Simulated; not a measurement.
# Ag4Ga4Se8S, r2SCAN: a self-consistent calculation at fixed positions

Program: an electronic-structure code (development build), plane waves with its own PAW datasets. The cell is a crystal's, with a point defect. It was generated, and needn't be a real material.

## Input

Lengths are in Å, energies in eV and positions fractional. Keys for the starting density, mixing and convergence are left out.

```yaml
crystal:
  lattice:
    - [-2.96005, 2.966902, 5.420294]
    - [5.938789, 0.011513, 0.00394]
    - [2.983075, 8.93224, -5.424965]
  atoms:
    - { symbol: Ag, position: [0.988783, 0.004149, 0.987636] }
    - { symbol: Ag, position: [0.466333, 0.997054, 0.495834] }
    - { symbol: Ag, position: [0.140581, 0.256994, 0.615144] }
    - { symbol: Ag, position: [0.642831, 0.251223, 0.125547] }
    - { symbol: Ga, position: [0.237412, 0.491698, 0.23517] }
    - { symbol: Ga, position: [0.737658, 0.485811, 0.756422] }
    - { symbol: Ga, position: [0.389084, 0.767627, 0.863979] }
    - { symbol: Ga, position: [0.869549, 0.745418, 0.37016] }
    - { symbol: Se, position: [0.311089, 0.372945, 0.080591] }
    - { symbol: Se, position: [0.81522, 0.401934, 0.548781] }
    - { symbol: Se, position: [0.181433, 0.11589, 0.427533] }
    - { symbol: Se, position: [0.703997, 0.128721, 0.924887] }
    - { symbol: Se, position: [0.039039, 0.839842, 0.800378] }
    - { symbol: Se, position: [0.562268, 0.863862, 0.317896] }
    - { symbol: Se, position: [0.408958, 0.609047, 0.69436] }
    - { symbol: Se, position: [0.950519, 0.631036, 0.185328] }
    - { symbol: S, position: [0.921851, 0.108467, 0.208122] }
kpoints:
  mp_grid: { grid: [3, 4, 2], shift: [0.0, 0.5, 0.5] }
magnetization:
  spin_polarized: false
scf:
  occupations: { method: fermi_dirac }
  lower_state_search: "off"
hamiltonian:
  pseudopotentials: { kind: paw }
  xc: r2scan
basis:
  ecutwfc: 500
```

## Result

- Free energy: -90309.9697 eV per cell, -5312.3512 eV per atom (its zero depends on the PAW datasets)
- Energy extrapolated to zero smearing: -90309.9102 eV per cell
- Valence electrons: 262
- k-points at the start of the run: 12
- Spin: not polarised

Electrons near each atom are the smooth valence density's integral over a sphere (radii in Å: Ag 1.40, Ga 1.40, Se 1.40, S 1.32). The spheres may overlap, only waves up to 11 Å⁻¹ are summed, and the values aren't ionic charges.

| Atom | Electrons |
|---|---|
| Ag 1 | 18.27 |
| Ag 2 | 18.28 |
| Ag 3 | 18.24 |
| Ag 4 | 18.30 |
| Ga 5 | 12.35 |
| Ga 6 | 12.07 |
| Ga 7 | 11.94 |
| Ga 8 | 12.29 |
| Se 9 | 15.21 |
| Se 10 | 15.11 |
| Se 11 | 15.34 |
| Se 12 | 15.30 |
| Se 13 | 15.15 |
| Se 14 | 15.16 |
| Se 15 | 15.23 |
| Se 16 | 15.22 |
| S 17 | 5.56 |

Long-wave Fourier components of the smooth valence density, as its integral over the cell times exp(-iG·r), in electrons:

| h k l | d, Å | Re | Im |
|---|---|---|---|
| 0 0 1 | 10.436 | -0.29 | -6.62 |
| 1 0 0 | 6.177 | 8.53 | 0.26 |
| 1 0 -1 | 5.423 | 1.97 | 14.4 |
| 0 0 2 | 5.218 | 1.10 | -8.41 |
| 1 0 1 | 5.215 | 13.5 | 13.0 |
| 0 1 0 | 5.212 | 9.33 | -11.1 |
| 1 -1 -1 | 5.206 | 3.46 | 2.56 |
| 0 1 1 | 5.170 | -4.84 | -5.86 |
| 1 -1 0 | 5.152 | 0.64 | 2.50 |
| 1 -1 -2 | 4.285 | -3.23 | -4.24 |
| 0 1 -1 | 4.281 | 6.01 | 0.66 |
| 0 1 2 | 4.211 | -3.36 | 6.09 |
| 1 -1 1 | 4.195 | 2.89 | 5.98 |
| 1 0 -2 | 4.077 | 9.54 | 2.80 |

This state isn't known to be the ground state.
